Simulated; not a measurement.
# Cs2Cu4Br5Lu, PBE: a self-consistent calculation at fixed positions

Program: an electronic-structure code (development build), plane waves with its own PAW datasets. The cell is a crystal's, with a point defect. It was generated, and needn't be a real material.

## Input

Lengths are in Å, energies in eV and positions fractional. Keys for the starting density, mixing and convergence are left out.

```yaml
crystal:
  lattice:
    - [4.870877, 6.414911, -0.021942]
    - [4.876814, -6.419657, 0.034292]
    - [-0.007273, 0.026474, -5.679828]
  atoms:
    - { symbol: Cs, position: [0.678968, 0.323734, 0.751975] }
    - { symbol: Cs, position: [0.323768, 0.681521, 0.249042] }
    - { symbol: Cu, position: [0.843132, 0.835313, 0.00585] }
    - { symbol: Cu, position: [0.153513, 0.159331, 0.494501] }
    - { symbol: Cu, position: [0.156971, 0.15886, 0.99615] }
    - { symbol: Cu, position: [0.844516, 0.83886, 0.506183] }
    - { symbol: Br, position: [0.115976, 0.882303, 0.757596] }
    - { symbol: Br, position: [0.878544, 0.118431, 0.25581] }
    - { symbol: Br, position: [0.589836, 0.834968, 0.743524] }
    - { symbol: Lu, position: [0.400693, 0.161874, 0.252161] }
    - { symbol: Br, position: [0.830814, 0.600674, 0.243232] }
    - { symbol: Br, position: [0.170923, 0.407599, 0.746465] }
kpoints:
  mp_grid: { grid: [3, 3, 3], shift: [0.5, 0.0, 0.0] }
magnetization:
  spin_polarized: false
scf:
  occupations: { method: fermi_dirac }
  lower_state_search: "off"
hamiltonian:
  pseudopotentials: { kind: paw }
  xc: pbe
basis:
  ecutwfc: 420
```

## Result

- Free energy: -66493.8520 eV per cell, -5541.1543 eV per atom (its zero depends on the PAW datasets)
- Energy extrapolated to zero smearing: -66493.7305 eV per cell
- Valence electrons: 154
- k-points at the start of the run: 14
- Spin: not polarised

Electrons near each atom are the smooth valence density's integral over a sphere (radii in Å: Cs 1.40, Cu 1.40, Br 1.40, Lu 1.40). The spheres may overlap, only waves up to 11 Å⁻¹ are summed, and the values aren't ionic charges.

| Atom | Electrons |
|---|---|
| Cs 1 | 6.69 |
| Cs 2 | 6.69 |
| Cu 3 | 18.48 |
| Cu 4 | 18.60 |
| Cu 5 | 18.57 |
| Cu 6 | 18.45 |
| Br 7 | 6.16 |
| Br 8 | 6.15 |
| Br 9 | 6.12 |
| Lu 10 | 22.97 |
| Br 11 | 6.17 |
| Br 12 | 6.13 |

Long-wave Fourier components of the smooth valence density, as its integral over the cell times exp(-iG·r), in electrons:

| h k l | d, Å | Re | Im |
|---|---|---|---|
| 0 1 0 | 7.766 | 46.4 | -13.7 |
| 1 0 0 | 7.759 | 25.0 | -10.1 |
| 1 -1 0 | 6.417 | 66.6 | -17.3 |
| 0 0 1 | 5.680 | -0.22 | -16.6 |
| 1 1 0 | 4.874 | -39.5 | 5.46 |
| 0 1 -1 | 4.601 | 12.7 | 9.53 |
| 1 0 1 | 4.590 | -9.51 | 12.6 |
| 1 0 -1 | 4.575 | 9.54 | -12.7 |
| 0 1 1 | 4.568 | -14.0 | -8.12 |
| 1 -1 1 | 4.272 | -16.9 | -2.76 |
| 1 -1 -1 | 4.234 | 16.8 | 0.28 |
| 1 -2 0 | 3.919 | 51.7 | -7.88 |
| 2 -1 0 | 3.916 | 33.9 | 10.9 |
| 0 2 0 | 3.883 | -40.8 | -14.5 |

This state isn't known to be the ground state.
